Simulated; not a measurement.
# Sc16Ru16, r2SCAN: a self-consistent calculation at fixed positions

Program: an electronic-structure code (development build), plane waves with its own PAW datasets. The cell is a crystal's, with a point defect. It was generated, and needn't be a real material.

## Input

Lengths are in Å, energies in eV and positions fractional. Keys for the starting density, mixing and convergence are left out.

```yaml
crystal:
  lattice:
    - [6.358415, 3.049842, 0.14188]
    - [-6.321397, 9.075491, 0.150861]
    - [0.068695, 0.14637, 6.356028]
  atoms:
    - { symbol: Sc, position: [0.315629, 0.060067, 0.252386] }
    - { symbol: Sc, position: [0.304528, 0.058739, 0.753285] }
    - { symbol: Sc, position: [0.55884, 0.311912, 0.25035] }
    - { symbol: Sc, position: [0.563138, 0.308763, 0.7552] }
    - { symbol: Sc, position: [0.813318, 0.561157, 0.255045] }
    - { symbol: Sc, position: [0.811043, 0.561488, 0.749448] }
    - { symbol: Sc, position: [0.060399, 0.811709, 0.25601] }
    - { symbol: Sc, position: [0.062507, 0.813296, 0.756785] }
    - { symbol: Sc, position: [0.939524, 0.185708, 0.246855] }
    - { symbol: Sc, position: [0.939888, 0.186108, 0.752543] }
    - { symbol: Sc, position: [0.185435, 0.438748, 0.248372] }
    - { symbol: Ru, position: [0.186799, 0.435711, 0.754281] }
    - { symbol: Sc, position: [0.428564, 0.683481, 0.251045] }
    - { symbol: Sc, position: [0.434104, 0.686359, 0.757112] }
    - { symbol: Sc, position: [0.6899, 0.939052, 0.256589] }
    - { symbol: Sc, position: [0.687513, 0.9374, 0.746868] }
    - { symbol: Ru, position: [7.9e-05, 0.003433, 0.005777] }
    - { symbol: Ru, position: [0.004974, 0.99918, 0.498903] }
    - { symbol: Ru, position: [0.24762, 0.246329, 0.992726] }
    - { symbol: Ru, position: [0.247782, 0.250864, 0.492314] }
    - { symbol: Ru, position: [0.496082, 0.498535, 0.000862] }
    - { symbol: Ru, position: [0.505622, 0.496235, 0.499116] }
    - { symbol: Ru, position: [0.751667, 0.744765, 0.002697] }
    - { symbol: Ru, position: [0.746459, 0.753787, 0.494021] }
    - { symbol: Ru, position: [0.630577, 0.127569, 0.999988] }
    - { symbol: Ru, position: [0.62542, 0.120772, 0.494111] }
    - { symbol: Ru, position: [0.874854, 0.368078, 0.998802] }
    - { symbol: Ru, position: [0.873417, 0.373739, 0.511537] }
    - { symbol: Ru, position: [0.128663, 0.626398, 0.994163] }
    - { symbol: Sc, position: [0.126796, 0.626874, 0.503694] }
    - { symbol: Ru, position: [0.370838, 0.877744, 0.001286] }
    - { symbol: Ru, position: [0.368024, 0.873607, 0.493655] }
kpoints:
  mp_grid: { grid: [3, 2, 3], shift: [0.0, 0.5, 0.0] }
magnetization:
  spin_polarized: false
scf:
  occupations: { method: fermi_dirac }
  lower_state_search: "off"
hamiltonian:
  pseudopotentials: { kind: paw }
  xc: r2scan
basis:
  ecutwfc: 500
```

## Result

- Free energy: -128514.2325 eV per cell, -4016.0698 eV per atom (its zero depends on the PAW datasets)
- Energy extrapolated to zero smearing: -128513.9248 eV per cell
- Valence electrons: 432
- k-points at the start of the run: 9
- Spin: not polarised

Electrons near each atom are the smooth valence density's integral over a sphere (radii in Å: Sc 1.40, Ru 1.40). The spheres may overlap, only waves up to 11 Å⁻¹ are summed, and the values aren't ionic charges.

| Atom | Electrons |
|---|---|
| Sc 1 | 10.05 |
| Sc 2 | 10.02 |
| Sc 3 | 10.01 |
| Sc 4 | 10.01 |
| Sc 5 | 10.01 |
| Sc 6 | 9.99 |
| Sc 7 | 10.06 |
| Sc 8 | 10.05 |
| Sc 9 | 10.06 |
| Sc 10 | 10.05 |
| Sc 11 | 9.98 |
| Ru 12 | 15.19 |
| Sc 13 | 10.02 |
| Sc 14 | 10.01 |
| Sc 15 | 10.03 |
| Sc 16 | 9.96 |
| Ru 17 | 15.39 |
| Ru 18 | 15.39 |
| Ru 19 | 15.34 |
| Ru 20 | 15.32 |
| Ru 21 | 15.33 |
| Ru 22 | 15.32 |
| Ru 23 | 15.32 |
| Ru 24 | 15.37 |
| Ru 25 | 15.37 |
| Ru 26 | 15.37 |
| Ru 27 | 15.33 |
| Ru 28 | 15.33 |
| Ru 29 | 15.38 |
| Sc 30 | 10.03 |
| Ru 31 | 15.36 |
| Ru 32 | 15.41 |

Long-wave Fourier components of the smooth valence density, as its integral over the cell times exp(-iG·r), in electrons:

| h k l | d, Å | Re | Im |
|---|---|---|---|
| 0 1 0 | 10.912 | 0.41 | -6.54 |
| 1 0 0 | 6.955 | 0.31 | -2.72 |
| 0 0 1 | 6.349 | 5.45 | 3.69 |
| 1 -1 0 | 6.348 | 4.56 | 4.32 |
| 0 1 1 | 5.569 | -1.25 | -4.88 |
| 1 1 0 | 5.478 | 0.36 | -2.22 |
| 0 2 0 | 5.456 | 2.86 | 7.11 |
| 0 1 -1 | 5.411 | -6.98 | 7.56 |
| 1 0 1 | 4.797 | 7.88 | -0.98 |
| 1 -2 0 | 4.675 | -6.74 | -6.95 |
| 1 0 -1 | 4.589 | -0.53 | -7.75 |
| 1 -1 1 | 4.538 | -8.70 | -0.27 |
| 1 -1 -1 | 4.442 | -0.13 | 2.61 |
| 1 1 1 | 4.258 | 0.31 | 1.27 |

This state isn't known to be the ground state.
